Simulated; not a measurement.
# Co2MoB4, a composed functional: a self-consistent calculation at fixed positions

Program: an electronic-structure code (development build), plane waves with its own PAW datasets. The cell is strained, with displaced atoms. It was generated, and needn't be a real material.

## Input

Lengths are in Å, energies in eV and positions fractional. Keys for the starting density, mixing and convergence are left out.

```yaml
crystal:
  lattice:
    - [-0.001133, 0.001875, 3.045419]
    - [3.104245, -0.000303, -0.001156]
    - [1.55207, 6.343101, -1.519382]
  atoms:
    - { symbol: Co, position: [0.220316, 0.813191, 0.387493] }
    - { symbol: Co, position: [0.844462, 0.15599, 0.627239] }
    - { symbol: Mo, position: [0.473061, 0.994874, 0.000615] }
    - { symbol: B, position: [0.377303, 0.634796, 0.753458] }
    - { symbol: B, position: [0.592344, 0.392157, 0.248471] }
    - { symbol: B, position: [0.940712, 0.584557, 0.896713] }
    - { symbol: B, position: [0.015289, 0.453588, 0.102495] }
kpoints:
  mp_grid: { grid: [4, 4, 2], shift: [0, 0, 0] }
magnetization:
  spin_polarized: false
scf:
  occupations: { method: fermi_dirac }
hamiltonian:
  pseudopotentials: { kind: paw }
  xc:
    exchange: pbe
    correlation: pbe
    exx: { coeff: 0.313, omega: 0.271 }
basis:
  ecutwfc: 420
```

## Result

The hybrid ran on the mesh above. Its free energy and density were then corrected to a 6×6×3 mesh, by adding the change that a PBE run showed between the two meshes.

- Free energy: -15826.0680 eV per cell, -2260.8669 eV per atom (its zero depends on the PAW datasets)
- Valence electrons: 60
- k-points at the start of the run: 20
- Spin: not polarised

Electrons near each atom are the smooth valence density's integral over a sphere (radii in Å: Co 1.39, Mo 1.40, B 1.15). The spheres may overlap, only waves up to 11 Å⁻¹ are summed, and the values aren't ionic charges.

| Atom | Electrons |
|---|---|
| Co 1 | 16.85 |
| Co 2 | 16.95 |
| Mo 3 | 13.55 |
| B 4 | 3.25 |
| B 5 | 3.22 |
| B 6 | 4.19 |
| B 7 | 4.14 |

Long-wave Fourier components of the smooth valence density, as its integral over the cell times exp(-iG·r), in electrons:

| h k l | d, Å | Re | Im |
|---|---|---|---|
| 0 0 1 | 6.344 | -6.87 | 1.03 |
| 0 0 2 | 3.172 | 7.77 | -0.18 |
| 0 1 0 | 3.015 | 15.1 | 1.96 |
| 0 1 1 | 3.015 | 9.44 | 1.10 |
| 1 0 0 | 2.962 | 2.53 | -3.05 |
| 1 0 -1 | 2.961 | 2.24 | -2.55 |
| 0 1 -1 | 2.503 | -15.0 | -2.83 |
| 0 1 2 | 2.502 | -13.2 | 0.11 |
| 1 0 1 | 2.473 | -23.4 | 4.43 |
| 1 0 -2 | 2.470 | -23.6 | 1.51 |
| 1 -1 -1 | 2.175 | 14.5 | -5.98 |
| 1 1 0 | 2.173 | 15.1 | -3.21 |
| 0 0 3 | 2.115 | 16.9 | -1.83 |
| 1 -1 0 | 2.058 | -17.2 | 2.81 |

This state isn't known to be the ground state.
